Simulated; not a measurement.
# Ag4Zn4, r2SCAN with spin-orbit coupling: a self-consistent calculation at fixed positions

Program: an electronic-structure code (development build), plane waves with its own PAW datasets. The cell is strained, with displaced atoms. It was generated, and needn't be a real material.

## Input

Lengths are in Å, energies in eV and positions fractional. Keys for the starting density, mixing and convergence are left out.

```yaml
crystal:
  lattice:
    - [3.281344, 0.076453, -3.168244]
    - [0.12912, 6.276127, -0.023785]
    - [3.287735, 0.052668, 3.174635]
  atoms:
    - { symbol: Ag, position: [0.012667, 0.982581, 0.012042] }
    - { symbol: Ag, position: [0.985872, 0.498408, 0.99295] }
    - { symbol: Ag, position: [0.504972, 0.995635, 0.509282] }
    - { symbol: Ag, position: [0.521936, 0.492309, 0.496404] }
    - { symbol: Zn, position: [0.008229, 0.243928, 0.486432] }
    - { symbol: Zn, position: [0.003107, 0.735111, 0.476075] }
    - { symbol: Zn, position: [0.515794, 0.258969, 0.99929] }
    - { symbol: Zn, position: [0.497849, 0.747132, 0.009045] }
kpoints:
  mp_grid: { grid: [4, 3, 4], shift: [0.5, 0.0, 0.5] }
magnetization:
  noncollinear: true
  spin_orbit: true
scf:
  occupations: { method: fermi_dirac, width: 0.0423 }
hamiltonian:
  pseudopotentials: { kind: paw_fr }
  xc: r2scan
basis:
  ecutwfc: 500
```

## Result

- Free energy: -43678.7266 eV per cell, -5459.8408 eV per atom (its zero depends on the PAW datasets)
- Energy extrapolated to zero smearing: -43678.7175 eV per cell
- Valence electrons: 124
- k-points at the start of the run: 24
- Spin: spinor wavefunctions, with every site's spin moment under 0.01 μB

Electrons near each atom are the smooth valence density's integral over a sphere (radii in Å: Ag 1.40, Zn 1.40). The spheres may overlap, only waves up to 11 Å⁻¹ are summed, and the values aren't ionic charges.

| Atom | Electrons |
|---|---|
| Ag 1 | 18.12 |
| Ag 2 | 18.15 |
| Ag 3 | 18.08 |
| Ag 4 | 18.15 |
| Zn 5 | 11.20 |
| Zn 6 | 11.25 |
| Zn 7 | 11.21 |
| Zn 8 | 11.24 |

Long-wave Fourier components of the smooth valence density, as its integral over the cell times exp(-iG·r), in electrons:

| h k l | d, Å | Re | Im |
|---|---|---|---|
| 0 1 0 | 6.272 | -1.50 | 1.32 |
| 0 0 1 | 4.567 | 0.10 | -2.83 |
| 1 0 0 | 4.556 | 0.08 | 2.94 |
| 1 1 0 | 3.746 | 0.94 | -2.37 |
| 0 1 1 | 3.732 | 0.97 | 1.39 |
| 0 1 -1 | 3.653 | -1.54 | 2.27 |
| 1 -1 0 | 3.629 | -1.00 | -5.58 |
| 1 0 1 | 3.283 | 18.0 | -3.29 |
| 1 0 -1 | 3.171 | 17.9 | 1.75 |
| 0 2 0 | 3.136 | 17.4 | 3.48 |
| 1 1 1 | 2.958 | 2.44 | -2.22 |
| 1 -1 1 | 2.861 | -0.41 | -4.16 |
| 1 1 -1 | 2.839 | 2.23 | 2.55 |
| 1 -1 -1 | 2.821 | 0.09 | 0.56 |

This state isn't known to be the ground state.
